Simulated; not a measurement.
# Sb20P20, PBE: a self-consistent calculation at fixed positions

Program: an electronic-structure code (development build), plane waves with its own PAW datasets. The cell is a slab in vacuum. It was generated, and needn't be a real material.

## Input

Lengths are in Å, energies in eV and positions fractional. Keys for the starting density, mixing and convergence are left out.

```yaml
crystal:
  lattice:
    - [3.645357, 0.0, 0.0]
    - [1.809389, 6.492449, 0.0]
    - [0.0, 0.0, 51.84207544]
  atoms:
    - { symbol: Sb, position: [0.016228, 0.975516, 0.17858189] }
    - { symbol: Sb, position: [0.081226, 0.823133, 0.2487435] }
    - { symbol: Sb, position: [0.254784, 0.632759, 0.32194078] }
    - { symbol: Sb, position: [0.319482, 0.497964, 0.39044896] }
    - { symbol: Sb, position: [0.264803, 0.272124, 0.45600399] }
    - { symbol: Sb, position: [0.46498, 0.186885, 0.53106876] }
    - { symbol: Sb, position: [0.467039, 0.046844, 0.59734756] }
    - { symbol: Sb, position: [0.691203, 0.876198, 0.66154393] }
    - { symbol: Sb, position: [0.637577, 0.726491, 0.73643003] }
    - { symbol: Sb, position: [0.708697, 0.561753, 0.80170026] }
    - { symbol: Sb, position: [0.287195, 0.448596, 0.20020894] }
    - { symbol: Sb, position: [0.384484, 0.225546, 0.27000231] }
    - { symbol: Sb, position: [0.425738, 0.09154, 0.33963696] }
    - { symbol: Sb, position: [0.512666, 0.974357, 0.40273588] }
    - { symbol: Sb, position: [0.644252, 0.755422, 0.47550507] }
    - { symbol: Sb, position: [0.678451, 0.664469, 0.54900529] }
    - { symbol: Sb, position: [0.851655, 0.523056, 0.6158301] }
    - { symbol: Sb, position: [0.886935, 0.355708, 0.68425392] }
    - { symbol: Sb, position: [0.945362, 0.200279, 0.7533081] }
    - { symbol: Sb, position: [0.003993, 0.006363, 0.82216547] }
    - { symbol: P, position: [0.561109, 0.841479, 0.21806112] }
    - { symbol: P, position: [0.585119, 0.741445, 0.28439616] }
    - { symbol: P, position: [0.817305, 0.546905, 0.357744] }
    - { symbol: P, position: [0.847714, 0.410449, 0.42390309] }
    - { symbol: P, position: [0.953432, 0.243859, 0.49378534] }
    - { symbol: P, position: [0.034841, 0.077827, 0.56420272] }
    - { symbol: P, position: [0.992357, 0.965361, 0.6344777] }
    - { symbol: P, position: [0.206005, 0.797417, 0.69968264] }
    - { symbol: P, position: [0.223532, 0.670902, 0.76994039] }
    - { symbol: P, position: [0.305034, 0.530963, 0.83604052] }
    - { symbol: P, position: [0.806712, 0.476763, 0.16395949] }
    - { symbol: P, position: [0.944896, 0.317596, 0.23128949] }
    - { symbol: P, position: [0.964536, 0.173799, 0.30023574] }
    - { symbol: P, position: [0.057401, 0.059855, 0.36948945] }
    - { symbol: P, position: [0.018873, 0.869838, 0.44121561] }
    - { symbol: P, position: [0.104295, 0.717575, 0.51080309] }
    - { symbol: P, position: [0.152269, 0.588843, 0.58294102] }
    - { symbol: P, position: [0.430434, 0.377919, 0.64765981] }
    - { symbol: P, position: [0.453729, 0.276779, 0.71819419] }
    - { symbol: P, position: [0.493896, 0.128175, 0.78385081] }
kpoints:
  mp_grid: { grid: [5, 3, 1], shift: [0.5, 0.5, 0.0] }
magnetization:
  spin_polarized: false
scf:
  occupations: { method: fermi_dirac }
  lower_state_search: "off"
hamiltonian:
  pseudopotentials: { kind: paw }
  xc: pbe
efield:
  axis: 3
  dipole_correction: true
basis:
  ecutwfc: 420
```

## Result

- Free energy: -144769.6417 eV per cell, -3619.2410 eV per atom (its zero depends on the PAW datasets)
- Energy extrapolated to zero smearing: -144769.2096 eV per cell
- Valence electrons: 400
- k-points at the start of the run: 8
- Spin: not polarised

Electrons near each atom are the smooth valence density's integral over a sphere (radii in Å: Sb 1.40, P 1.39). The spheres may overlap, only waves up to 11 Å⁻¹ are summed, and the values aren't ionic charges.

| Atom | Electrons |
|---|---|
| Sb 1 | 12.82 |
| Sb 2 | 13.25 |
| Sb 3 | 13.06 |
| Sb 4 | 13.21 |
| Sb 5 | 13.32 |
| Sb 6 | 13.07 |
| Sb 7 | 13.20 |
| Sb 8 | 13.54 |
| Sb 9 | 13.19 |
| Sb 10 | 13.25 |
| Sb 11 | 13.16 |
| Sb 12 | 13.26 |
| Sb 13 | 13.41 |
| Sb 14 | 13.12 |
| Sb 15 | 13.13 |
| Sb 16 | 13.12 |
| Sb 17 | 13.36 |
| Sb 18 | 13.14 |
| Sb 19 | 13.23 |
| Sb 20 | 12.86 |
| P 21 | 4.58 |
| P 22 | 4.43 |
| P 23 | 4.59 |
| P 24 | 4.68 |
| P 25 | 4.55 |
| P 26 | 4.71 |
| P 27 | 5.16 |
| P 28 | 4.39 |
| P 29 | 4.71 |
| P 30 | 4.28 |
| P 31 | 4.14 |
| P 32 | 4.53 |
| P 33 | 4.67 |
| P 34 | 5.08 |
| P 35 | 4.40 |
| P 36 | 4.47 |
| P 37 | 4.91 |
| P 38 | 4.50 |
| P 39 | 4.54 |
| P 40 | 4.56 |

Long-wave Fourier components of the smooth valence density, as its integral over the cell times exp(-iG·r), in electrons:

| h k l | d, Å | Re | Im |
|---|---|---|---|
| 0 0 1 | 51.842 | -152 | 2.47 |
| 0 0 2 | 25.921 | -87.3 | 0.34 |
| 0 0 3 | 17.281 | -11.2 | -0.41 |
| 0 0 4 | 12.960 | 24.9 | -2.41 |
| 0 0 5 | 10.368 | 45.9 | 1.38 |
| 0 0 6 | 8.640 | 9.18 | 0.61 |
| 0 0 7 | 7.406 | -16.2 | -0.24 |
| 0 1 0 | 6.492 | 6.49 | 1.88 |
| 0 0 8 | 6.480 | -20.9 | -0.70 |
| 0 1 1 | 6.442 | -7.65 | -5.41 |
| 0 1 -1 | 6.442 | 2.02 | 8.32 |
| 0 1 2 | 6.298 | 4.29 | 0.88 |
| 0 1 -2 | 6.298 | -3.12 | -3.80 |
| 0 1 3 | 6.078 | -6.62 | 3.60 |

This state isn't known to be the ground state.
